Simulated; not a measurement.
# Co4As4, PBE with spin-orbit coupling: a self-consistent calculation at fixed positions

Program: an electronic-structure code (development build), plane waves with its own PAW datasets. The cell matches entry 9007662 of the Crystallography Open Database, at 1.027 times its volume per atom.

## Input

Lengths are in Å, energies in eV and positions fractional. Keys for the starting density, mixing and convergence are left out.

```yaml
crystal:
  lattice:
    - [5.332724, 0.0, 0.0]
    - [0.0, 5.9197, 0.0]
    - [0.0, 0.0, 3.519333]
  atoms:
    - { symbol: Co, position: [0.002, 0.2002, 0.25], spin: 3, spin_axis: [0.0, 0.0, 1.0] }
    - { symbol: Co, position: [0.998, 0.7998, 0.75], spin: 3, spin_axis: [0.0, 0.0, 1.0] }
    - { symbol: Co, position: [0.502, 0.2998, 0.25], spin: 3, spin_axis: [0.0, 0.0, 1.0] }
    - { symbol: Co, position: [0.498, 0.7002, 0.75], spin: 3, spin_axis: [0.0, 0.0, 1.0] }
    - { symbol: As, position: [0.1996, 0.5867, 0.25] }
    - { symbol: As, position: [0.8004, 0.4133, 0.75] }
    - { symbol: As, position: [0.6996, 0.9133, 0.25] }
    - { symbol: As, position: [0.3004, 0.0867, 0.75] }
kpoints:
  mp_grid: { grid: [4, 3, 5], shift: [0.0, 0.5, 0.5] }
magnetization:
  noncollinear: true
  spin_orbit: true
scf:
  occupations: { method: fermi_dirac }
hamiltonian:
  pseudopotentials: { kind: paw_fr }
  xc: pbe
basis:
  ecutwfc: 420
```

## Result

- Free energy: -39932.9506 eV per cell, -4991.6188 eV per atom (its zero depends on the PAW datasets)
- Energy extrapolated to zero smearing: -39932.8573 eV per cell
- Valence electrons: 128
- k-points at the start of the run: 18
- Spin: spinor wavefunctions
- Total spin moment of the cell: about (0.0, 0.0, 0.5) μB

Electrons near each atom are the smooth valence density's integral over a sphere (radii in Å: Co 1.39, As 1.40). The spheres may overlap, only waves up to 11 Å⁻¹ are summed, and the values aren't ionic charges. The spin moments are the program's own, under a smooth weight round each atom that overlaps its neighbours', so an atom can show some of a neighbour's spin and they needn't add up to the total.

| Atom | Electrons | Spin moment (x, y, z), μB |
|---|---|---|
| Co 1 | 17.02 | 0.00, 0.00, 0.11 |
| Co 2 | 17.02 | 0.00, 0.00, 0.11 |
| Co 3 | 17.02 | 0.00, 0.00, 0.11 |
| Co 4 | 17.02 | 0.00, 0.00, 0.11 |
| As 5 | 14.32 | 0.00, 0.00, 0.00 |
| As 6 | 14.32 | 0.00, 0.00, 0.00 |
| As 7 | 14.32 | 0.00, 0.00, 0.00 |
| As 8 | 14.32 | 0.00, 0.00, 0.00 |

Long-wave Fourier components of the smooth valence density, as its integral over the cell times exp(-iG·r), in electrons:

| h k l | d, Å | Re | Im |
|---|---|---|---|
| 1 1 0 | 3.962 | 5.04 | 0.00 |
| 1 -1 0 | 3.962 | 5.04 | 0.00 |
| 0 1 1 | 3.025 | -27.4 | 0.00 |
| 0 1 -1 | 3.025 | 27.4 | 0.00 |
| 0 2 0 | 2.960 | -22.3 | 0.00 |
| 2 0 0 | 2.666 | 17.6 | 0.00 |
| 1 1 1 | 2.631 | 29.5 | 0.00 |
| 1 1 -1 | 2.631 | -29.5 | 0.00 |
| 1 -1 1 | 2.631 | 29.5 | 0.00 |
| 1 -1 -1 | 2.631 | -29.5 | 0.00 |
| 1 2 0 | 2.588 | -30.7 | 0.00 |
| 1 -2 0 | 2.588 | 30.7 | 0.00 |
| 2 1 0 | 2.431 | 9.54 | 0.00 |
| 2 -1 0 | 2.431 | -9.54 | 0.00 |

This state isn't known to be the ground state.
